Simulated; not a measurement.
# GeS4SrLi2, r2SCAN0: a self-consistent calculation at fixed positions

Program: an electronic-structure code (development build), plane waves with its own PAW datasets. The cell matches entry 1550651 of the Crystallography Open Database, at 0.991 times its volume per atom.

## Input

Lengths are in Å, energies in eV and positions fractional. Keys for the starting density, mixing and convergence are left out.

```yaml
crystal:
  lattice:
    - [-3.261084, 3.261084, 3.863752]
    - [3.261084, -3.261084, 3.863752]
    - [3.261084, 3.261084, -3.863752]
  atoms:
    - { symbol: Ge, position: [0.5, 0.5, 0.0] }
    - { symbol: S, position: [0.14205, 0.53335, 0.0] }
    - { symbol: S, position: [0.46665, 0.46665, 0.6087] }
    - { symbol: S, position: [0.53335, 0.14205, 0.0] }
    - { symbol: S, position: [0.85795, 0.85795, 0.3913] }
    - { symbol: Sr, position: [0.0, 0.0, 0.0] }
    - { symbol: Li, position: [0.75, 0.25, 0.5] }
    - { symbol: Li, position: [0.25, 0.75, 0.5] }
kpoints:
  mp_grid: { grid: [2, 2, 3], shift: [0, 0, 0] }
magnetization:
  spin_polarized: false
scf:
  occupations: { method: methfessel_paxton, width: 0.243 }
hamiltonian:
  pseudopotentials: { kind: paw }
  xc: r2scan0
basis:
  ecutwfc: 500
```

## Result

The hybrid ran on the mesh above. Its free energy and density were then corrected to a 4×4×4 mesh, by adding the change that an r2SCAN run showed between the two meshes.

- Free energy: -11901.1512 eV per cell, -1487.6439 eV per atom (its zero depends on the PAW datasets)
- Valence electrons: 54
- k-points at the start of the run: 6
- Spin: not polarised

Electrons near each atom are the smooth valence density's integral over a sphere (radii in Å: Ge 1.40, S 1.32, Sr 1.40, Li 1.40). The spheres may overlap, only waves up to 11 Å⁻¹ are summed, and the values aren't ionic charges.

| Atom | Electrons |
|---|---|
| Ge 1 | 13.46 |
| S 2 | 5.46 |
| S 3 | 5.46 |
| S 4 | 5.46 |
| S 5 | 5.46 |
| Sr 6 | 7.98 |
| Li 7 | 2.83 |
| Li 8 | 2.83 |

Long-wave Fourier components of the smooth valence density, as its integral over the cell times exp(-iG·r), in electrons:

| h k l | d, Å | Re | Im |
|---|---|---|---|
| 0 1 0 | 4.984 | -7.91 | 0.00 |
| 0 1 -1 | 4.984 | -7.91 | 0.00 |
| 1 0 0 | 4.984 | -7.91 | 0.00 |
| 1 0 -1 | 4.984 | -7.91 | 0.00 |
| 0 0 1 | 4.612 | 15.6 | 0.00 |
| 1 -1 0 | 4.612 | 15.6 | 0.00 |
| 1 1 -1 | 3.864 | 5.67 | 0.00 |
| 1 -1 1 | 3.261 | 9.36 | 0.00 |
| 1 -1 -1 | 3.261 | 9.36 | 0.00 |
| 0 2 -1 | 2.962 | 17.2 | -8.37 |
| 1 1 0 | 2.962 | 17.2 | 8.37 |
| 1 1 -2 | 2.962 | 17.2 | 8.37 |
| 2 0 -1 | 2.962 | 17.2 | -8.37 |
| 0 1 1 | 2.729 | -3.72 | -4.65 |

This state isn't known to be the ground state.
